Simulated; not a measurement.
# CePt3, r2SCAN: a self-consistent calculation at fixed positions

Program: an electronic-structure code (development build), plane waves with its own PAW datasets. The cell is a slab in vacuum. It was generated, and needn't be a real material.

## Input

Lengths are in Å, energies in eV and positions fractional. Keys for the starting density, mixing and convergence are left out.

```yaml
crystal:
  lattice:
    - [4.106736, 0.0, 0.0]
    - [-0.18725, 6.015375, 0.0]
    - [0.0, 0.0, 18.49735474]
  atoms:
    - { symbol: Ce, position: [0.983094, 0.138238, 0.45952517] }
    - { symbol: Pt, position: [0.504931, 0.866476, 0.54047484] }
    - { symbol: Pt, position: [0.982598, 0.629205, 0.46008758] }
    - { symbol: Pt, position: [0.48795, 0.35525, 0.54010015] }
kpoints:
  mp_grid: { grid: [5, 3, 1], shift: [0.0, 0.0, 0.0] }
magnetization:
  spin_polarized: false
scf:
  occupations: { method: fermi_dirac, width: 0.0309 }
  lower_state_search: standard
hamiltonian:
  pseudopotentials: { kind: paw }
  xc: r2scan
efield:
  axis: 3
  dipole_correction: true
  amplitude: -0.248
basis:
  ecutwfc: 500
```

## Result

- Free energy: -44198.1158 eV per cell, -11049.5290 eV per atom (its zero depends on the PAW datasets)
- Energy extrapolated to zero smearing: -44198.1076 eV per cell
- Valence electrons: 66
- k-points at the start of the run: 8
- Spin: not polarised

Electrons near each atom are the smooth valence density's integral over a sphere (radii in Å: Ce 1.40, Pt 1.40). The spheres may overlap, only waves up to 11 Å⁻¹ are summed, and the values aren't ionic charges.

| Atom | Electrons |
|---|---|
| Ce 1 | 9.30 |
| Pt 2 | 16.74 |
| Pt 3 | 16.77 |
| Pt 4 | 16.80 |

Long-wave Fourier components of the smooth valence density, as its integral over the cell times exp(-iG·r), in electrons:

| h k l | d, Å | Re | Im |
|---|---|---|---|
| 0 0 1 | 18.497 | -62.8 | 1.69 |
| 0 0 2 | 9.249 | 54.0 | -3.27 |
| 0 0 3 | 6.166 | -41.5 | 4.63 |
| 0 1 0 | 6.015 | -4.26 | 3.96 |
| 0 1 1 | 5.721 | 5.57 | -2.15 |
| 0 1 -1 | 5.721 | 2.65 | -5.47 |
| 0 1 2 | 5.043 | -6.41 | 0.29 |
| 0 1 -2 | 5.043 | -0.94 | 6.48 |
| 0 0 4 | 4.624 | 27.4 | -5.62 |
| 0 1 3 | 4.306 | 6.72 | 1.41 |
| 0 1 -3 | 4.306 | -0.70 | -6.89 |
| 1 0 0 | 4.105 | -6.88 | 1.62 |
| 1 0 1 | 4.007 | 7.33 | -13.1 |
| 1 0 -1 | 4.007 | 5.95 | 10.1 |

This state isn't known to be the ground state.
